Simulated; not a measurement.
# Y2BaNiO5, r2SCAN: a self-consistent calculation at fixed positions

Program: an electronic-structure code (development build), plane waves with its own PAW datasets. The cell is a slab in vacuum. It was generated, and needn't be a real material.

## Input

Lengths are in Å, energies in eV and positions fractional. Keys for the starting density, mixing and convergence are left out.

```yaml
crystal:
  lattice:
    - [3.793897, 0.0, 0.0]
    - [-0.000836, -5.813675, 0.0]
    - [0.0, 0.0, 21.0397083]
  atoms:
    - { symbol: "Y", position: [0.567656, 0.07761, 0.56538401] }
    - { symbol: "Y", position: [0.078251, 0.574024, 0.51484095] }
    - { symbol: Ba, position: [0.076378, 0.073157, 0.40467063] }
    - { symbol: Ni, position: [0.576294, 0.574976, 0.40551399] }
    - { symbol: O, position: [0.576694, 0.336027, 0.485201] }
    - { symbol: O, position: [0.584278, 0.815746, 0.48679427] }
    - { symbol: O, position: [0.078874, 0.312888, 0.59452648] }
    - { symbol: O, position: [0.08744, 0.828048, 0.596002] }
    - { symbol: O, position: [0.076075, 0.57979, 0.403998] }
kpoints:
  mp_grid: { grid: [5, 3, 1], shift: [0.5, 0.5, 0.0] }
magnetization:
  spin_polarized: true
scf:
  occupations: { method: methfessel_paxton, width: 0.2355 }
hamiltonian:
  pseudopotentials: { kind: paw }
  xc: r2scan
efield:
  axis: 3
  dipole_correction: true
basis:
  ecutwfc: 500
```

## Result

- Free energy: -22380.8297 eV per cell, -2486.7589 eV per atom (its zero depends on the PAW datasets)
- Energy extrapolated to zero smearing: -22380.8281 eV per cell
- Valence electrons: 80
- k-points at the start of the run: 8
- Spin: collinear
- Total spin moment of the cell: about 2.0 μB

Electrons near each atom are the smooth valence density's integral over a sphere (radii in Å: Y 1.40, Ba 1.40, Ni 1.38, O 0.95). The spheres may overlap, only waves up to 11 Å⁻¹ are summed, and the values aren't ionic charges. The spin moments are the program's own, from other spheres that don't overlap.

| Atom | Electrons | Spin moment, μB |
|---|---|---|
| Y 1 | 8.82 | 0.00 |
| Y 2 | 8.97 | -0.01 |
| Ba 3 | 7.32 | -0.03 |
| Ni 4 | 17.76 | 1.19 |
| O 5 | 5.69 | 0.10 |
| O 6 | 5.69 | 0.07 |
| O 7 | 5.56 | 0.32 |
| O 8 | 5.54 | 0.39 |
| O 9 | 5.72 | 0.03 |

Long-wave Fourier components of the smooth valence density, as its integral over the cell times exp(-iG·r), in electrons:

| h k l | d, Å | Re | Im |
|---|---|---|---|
| 0 0 1 | 21.040 | -70.2 | -7.74 |
| 0 0 2 | 10.520 | 44.7 | 11.8 |
| 0 0 3 | 7.013 | -13.8 | -10.4 |
| 0 1 0 | 5.814 | -13.9 | 7.07 |
| 0 1 1 | 5.604 | 17.3 | 4.04 |
| 0 1 -1 | 5.604 | 6.89 | -16.4 |
| 0 0 4 | 5.260 | -11.4 | 4.75 |
| 0 1 2 | 5.088 | -16.3 | -13.2 |
| 0 1 -2 | 5.088 | 1.23 | 20.7 |
| 0 1 3 | 4.476 | 11.3 | 17.3 |
| 0 1 -3 | 4.476 | -7.64 | -18.8 |
| 0 0 5 | 4.208 | 23.6 | 2.41 |
| 0 1 4 | 3.900 | -4.26 | -15.1 |
| 0 1 -4 | 3.900 | 10.0 | 11.7 |

This state isn't known to be the ground state.
